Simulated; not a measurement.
# Ca2C2O6, r2SCAN: a self-consistent calculation at fixed positions

Program: an electronic-structure code (development build), plane waves with its own PAW datasets. The cell matches entry 9000970 of the Crystallography Open Database, at 1.017 times its volume per atom.

## Input

Lengths are in Å, energies in eV and positions fractional. Keys for the starting density, mixing and convergence are left out.

```yaml
crystal:
  lattice:
    - [2.50228089, 1.44469509, 5.86278981]
    - [-2.50228089, 1.44469509, 5.86278981]
    - [0.0, -2.88938012, 5.86278981]
  atoms:
    - { symbol: Ca, position: [0.0, 0.0, 0.0] }
    - { symbol: Ca, position: [0.5, 0.5, 0.5] }
    - { symbol: C, position: [0.25, 0.25, 0.25] }
    - { symbol: C, position: [0.75, 0.75, 0.75] }
    - { symbol: O, position: [0.503, 0.997, 0.25] }
    - { symbol: O, position: [0.25, 0.503, 0.997] }
    - { symbol: O, position: [0.997, 0.25, 0.503] }
    - { symbol: O, position: [0.497, 0.003, 0.75] }
    - { symbol: O, position: [0.75, 0.497, 0.003] }
    - { symbol: O, position: [0.003, 0.75, 0.497] }
kpoints:
  mp_grid: { grid: [4, 4, 4], shift: [0.5, 0.5, 0.5] }
magnetization:
  spin_polarized: false
scf:
  occupations: { method: fermi_dirac }
  lower_state_search: "off"
hamiltonian:
  pseudopotentials: { kind: paw }
  xc: r2scan
basis:
  ecutwfc: 500
```

## Result

- Free energy: -7566.7641 eV per cell, -756.6764 eV per atom (its zero depends on the PAW datasets)
- Energy extrapolated to zero smearing: -7566.7641 eV per cell
- Valence electrons: 64
- k-points at the start of the run: 10
- Spin: not polarised

Electrons near each atom are the smooth valence density's integral over a sphere (radii in Å: Ca 1.40, C 1.06, O 0.95). The spheres may overlap, only waves up to 11 Å⁻¹ are summed, and the values aren't ionic charges.

| Atom | Electrons |
|---|---|
| Ca 1 | 8.44 |
| Ca 2 | 8.44 |
| C 3 | 6.21 |
| C 4 | 6.21 |
| O 5 | 6.04 |
| O 6 | 6.04 |
| O 7 | 6.04 |
| O 8 | 6.04 |
| O 9 | 6.04 |
| O 10 | 6.04 |

Long-wave Fourier components of the smooth valence density, as its integral over the cell times exp(-iG·r), in electrons:

| h k l | d, Å | Re | Im |
|---|---|---|---|
| 0 1 1 | 3.888 | -1.40 | 0.00 |
| 1 0 1 | 3.888 | -1.40 | 0.00 |
| 1 1 0 | 3.888 | -1.40 | 0.00 |
| 1 1 2 | 3.087 | 24.4 | 0.00 |
| 1 2 1 | 3.087 | 24.4 | 0.00 |
| 2 1 1 | 3.087 | 24.4 | 0.00 |
| 2 2 2 | 2.931 | -19.8 | 0.00 |
| 0 1 -1 | 2.502 | 4.36 | 0.00 |
| 1 0 -1 | 2.502 | 4.36 | 0.00 |
| 1 -1 0 | 2.502 | 4.36 | 0.00 |
| 0 1 2 | 2.301 | -14.8 | 0.00 |
| 0 2 1 | 2.301 | 14.8 | 0.00 |
| 1 0 2 | 2.301 | 14.8 | 0.00 |
| 2 0 1 | 2.301 | -14.8 | 0.00 |

This state isn't known to be the ground state.
